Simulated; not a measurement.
# Lu2I2O2, B3LYP: a self-consistent calculation at fixed positions

Program: an electronic-structure code (development build), plane waves with its own PAW datasets. The cell matches entry 2216822 of the Crystallography Open Database, at 0.985 times its volume per atom.

## Input

Lengths are in Å, energies in eV and positions fractional. Keys for the starting density, mixing and convergence are left out.

```yaml
crystal:
  lattice:
    - [3.839046, 0.0, 0.0]
    - [0.0, 3.839046, 0.0]
    - [0.0, 0.0, 9.14267]
  atoms:
    - { symbol: Lu, position: [0.75, 0.75, 0.38386] }
    - { symbol: Lu, position: [0.25, 0.25, 0.61614] }
    - { symbol: I, position: [0.25, 0.25, 0.17918] }
    - { symbol: I, position: [0.75, 0.75, 0.82082] }
    - { symbol: O, position: [0.75, 0.25, 0.5] }
    - { symbol: O, position: [0.25, 0.75, 0.5] }
kpoints:
  mp_grid: { grid: [4, 4, 1], shift: [0, 0, 0] }
magnetization:
  spin_polarized: false
scf:
  occupations: { method: fermi_dirac }
hamiltonian:
  pseudopotentials: { kind: paw }
  xc: b3lyp
basis:
  ecutwfc: 420
```

## Result

The hybrid ran on the mesh above. Its free energy and density were then corrected to a 5×5×2 mesh, by adding the change that a BLYP run showed between the two meshes.

- Free energy: -45696.2610 eV per cell, -7616.0435 eV per atom (its zero depends on the PAW datasets)
- Valence electrons: 96
- k-points at the start of the run: 6
- Spin: not polarised

Electrons near each atom are the smooth valence density's integral over a sphere (radii in Å: Lu 1.40, I 1.40, O 0.95). The spheres may overlap, only waves up to 11 Å⁻¹ are summed, and the values aren't ionic charges.

| Atom | Electrons |
|---|---|
| Lu 1 | 23.00 |
| Lu 2 | 23.00 |
| I 3 | 15.20 |
| I 4 | 15.20 |
| O 5 | 5.85 |
| O 6 | 5.85 |

Long-wave Fourier components of the smooth valence density, as its integral over the cell times exp(-iG·r), in electrons:

| h k l | d, Å | Re | Im |
|---|---|---|---|
| 0 0 1 | 9.143 | -33.2 | 0.00 |
| 0 0 2 | 4.571 | -1.24 | 0.00 |
| 0 1 1 | 3.540 | 3.97 | 0.00 |
| 0 1 -1 | 3.540 | -3.97 | 0.00 |
| 1 0 1 | 3.540 | 3.97 | 0.00 |
| 1 0 -1 | 3.540 | -3.97 | 0.00 |
| 0 0 3 | 3.048 | -9.08 | 0.00 |
| 0 1 2 | 2.940 | -49.3 | 0.00 |
| 0 1 -2 | 2.940 | 49.3 | 0.00 |
| 1 0 2 | 2.940 | -49.3 | 0.00 |
| 1 0 -2 | 2.940 | 49.3 | 0.00 |
| 1 1 0 | 2.715 | -42.2 | 0.00 |
| 1 -1 0 | 2.715 | 42.2 | 0.00 |
| 1 1 1 | 2.602 | 7.53 | 0.00 |

This state isn't known to be the ground state.
